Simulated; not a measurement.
# K3Au3Sb2, PBE: a self-consistent calculation at fixed positions

Program: an electronic-structure code (development build), plane waves with its own PAW datasets. The cell is disordered. It was generated, and needn't be a real material.

## Input

Lengths are in Å, energies in eV and positions fractional. Keys for the starting density, mixing and convergence are left out.

```yaml
crystal:
  lattice:
    - [4.7355, -0.29811, -1.370325]
    - [-1.474239, 6.704073, -0.097251]
    - [0.882376, 0.34936, 7.424091]
  atoms:
    - { symbol: K, position: [0.798038, 0.97918, 0.71543] }
    - { symbol: Au, position: [0.097376, 0.403832, 0.098409] }
    - { symbol: Au, position: [0.575783, 0.334823, 0.842147] }
    - { symbol: Au, position: [0.754907, 0.160178, 0.320015] }
    - { symbol: Sb, position: [0.34022, 0.307933, 0.444111] }
    - { symbol: Sb, position: [0.212925, 0.023206, 0.106522] }
    - { symbol: K, position: [0.14198, 0.588955, 0.706919] }
    - { symbol: K, position: [0.758782, 0.674066, 0.271738] }
kpoints:
  mp_grid: { grid: [4, 3, 3], shift: [0.5, 0.0, 0.5] }
magnetization:
  spin_polarized: false
scf:
  occupations: { method: fermi_dirac }
  lower_state_search: "off"
hamiltonian:
  pseudopotentials: { kind: paw }
  xc: pbe
basis:
  ecutwfc: 420
```

## Result

- Free energy: -57031.0324 eV per cell, -7128.8791 eV per atom (its zero depends on the PAW datasets)
- Energy extrapolated to zero smearing: -57030.9804 eV per cell
- Valence electrons: 114
- k-points at the start of the run: 18
- Spin: not polarised

Electrons near each atom are the smooth valence density's integral over a sphere (radii in Å: K 1.40, Au 1.40, Sb 1.40). The spheres may overlap, only waves up to 11 Å⁻¹ are summed, and the values aren't ionic charges.

| Atom | Electrons |
|---|---|
| K 1 | 7.86 |
| Au 2 | 17.82 |
| Au 3 | 17.74 |
| Au 4 | 17.84 |
| Sb 5 | 13.11 |
| Sb 6 | 13.05 |
| K 7 | 7.89 |
| K 8 | 7.89 |

Long-wave Fourier components of the smooth valence density, as its integral over the cell times exp(-iG·r), in electrons:

| h k l | d, Å | Re | Im |
|---|---|---|---|
| 0 0 1 | 7.376 | 9.51 | -16.9 |
| 0 1 0 | 6.622 | -7.79 | -41.4 |
| 0 1 -1 | 5.025 | 4.19 | 6.85 |
| 0 1 1 | 4.836 | -13.4 | -10.3 |
| 1 0 0 | 4.699 | 2.38 | 0.27 |
| 1 -1 0 | 4.421 | 0.77 | -0.66 |
| 1 0 -1 | 4.307 | 10.9 | 2.55 |
| 1 -1 -1 | 4.037 | -14.8 | -7.44 |
| 1 0 1 | 3.690 | 6.16 | -21.0 |
| 0 0 2 | 3.688 | -15.6 | 2.97 |
| 1 -1 1 | 3.587 | 4.24 | -7.23 |
| 1 1 0 | 3.429 | -0.48 | 20.6 |
| 0 2 0 | 3.311 | -0.18 | 7.13 |
| 1 1 -1 | 3.296 | 13.1 | -28.9 |

This state isn't known to be the ground state.
